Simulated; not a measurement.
# Sr2C4Ga3Sb3, r2SCAN: a self-consistent calculation at fixed positions

Program: an electronic-structure code (development build), plane waves with its own PAW datasets. The cell is a stack of two films. It was generated, and needn't be a real material.

## Input

Lengths are in Å, energies in eV and positions fractional. Keys for the starting density, mixing and convergence are left out.

```yaml
crystal:
  lattice:
    - [4.277452, 0.012137, -0.000732]
    - [2.127646, -3.856335, 0.003567]
    - [-0.003184, -0.018742, 18.261046]
  atoms:
    - { symbol: Sr, position: [0.371941, 0.44099, 0.098372] }
    - { symbol: Sr, position: [0.09047, 0.97605, 0.291525] }
    - { symbol: C, position: [0.660597, 0.846634, 0.176021] }
    - { symbol: C, position: [0.410752, 0.379896, 0.366895] }
    - { symbol: C, position: [0.067655, 0.047294, 0.014319] }
    - { symbol: C, position: [0.812972, 0.571368, 0.207726] }
    - { symbol: Ga, position: [0.082867, 0.122722, 0.476189] }
    - { symbol: Ga, position: [0.416117, 0.455854, 0.664517] }
    - { symbol: Ga, position: [0.742231, 0.788546, 0.85703] }
    - { symbol: Sb, position: [0.415801, 0.449336, 0.522568] }
    - { symbol: Sb, position: [0.762359, 0.774683, 0.711004] }
    - { symbol: Sb, position: [0.0753, 0.131977, 0.905807] }
kpoints:
  mp_grid: { grid: [5, 5, 1], shift: [0.0, 0.0, 0.0] }
magnetization:
  spin_polarized: false
scf:
  occupations: { method: fermi_dirac }
  lower_state_search: "off"
hamiltonian:
  pseudopotentials: { kind: paw }
  xc: r2scan
basis:
  ecutwfc: 500
```

## Result

- Free energy: -38977.8699 eV per cell, -3248.1558 eV per atom (its zero depends on the PAW datasets)
- Energy extrapolated to zero smearing: -38977.7613 eV per cell
- Valence electrons: 120
- k-points at the start of the run: 13
- Spin: not polarised

Electrons near each atom are the smooth valence density's integral over a sphere (radii in Å: Sr 1.40, C 1.06, Ga 1.40, Sb 1.40). The spheres may overlap, only waves up to 11 Å⁻¹ are summed, and the values aren't ionic charges.

| Atom | Electrons |
|---|---|
| Sr 1 | 7.96 |
| Sr 2 | 8.00 |
| C 3 | 4.34 |
| C 4 | 3.15 |
| C 5 | 3.45 |
| C 6 | 4.33 |
| Ga 7 | 11.90 |
| Ga 8 | 12.10 |
| Ga 9 | 12.04 |
| Sb 10 | 13.20 |
| Sb 11 | 13.23 |
| Sb 12 | 13.34 |

Long-wave Fourier components of the smooth valence density, as its integral over the cell times exp(-iG·r), in electrons:

| h k l | d, Å | Re | Im |
|---|---|---|---|
| 0 0 1 | 18.261 | -7.68 | 18.1 |
| 0 0 2 | 9.130 | 2.50 | 1.38 |
| 0 0 3 | 6.087 | -11.4 | 6.78 |
| 0 0 4 | 4.565 | -0.16 | 16.1 |
| 0 1 0 | 3.862 | -1.15 | -1.01 |
| 0 1 1 | 3.780 | 2.74 | 5.16 |
| 0 1 -1 | 3.777 | 23.3 | 12.3 |
| 1 0 0 | 3.751 | 1.33 | -4.34 |
| 1 1 0 | 3.733 | 4.59 | 1.63 |
| 1 0 -1 | 3.675 | 23.7 | 16.6 |
| 1 0 1 | 3.673 | -1.61 | 6.49 |
| 1 1 1 | 3.658 | -20.3 | -20.3 |
| 1 1 -1 | 3.657 | -8.02 | 3.06 |
| 0 0 5 | 3.652 | -43.5 | -12.8 |

This state isn't known to be the ground state.
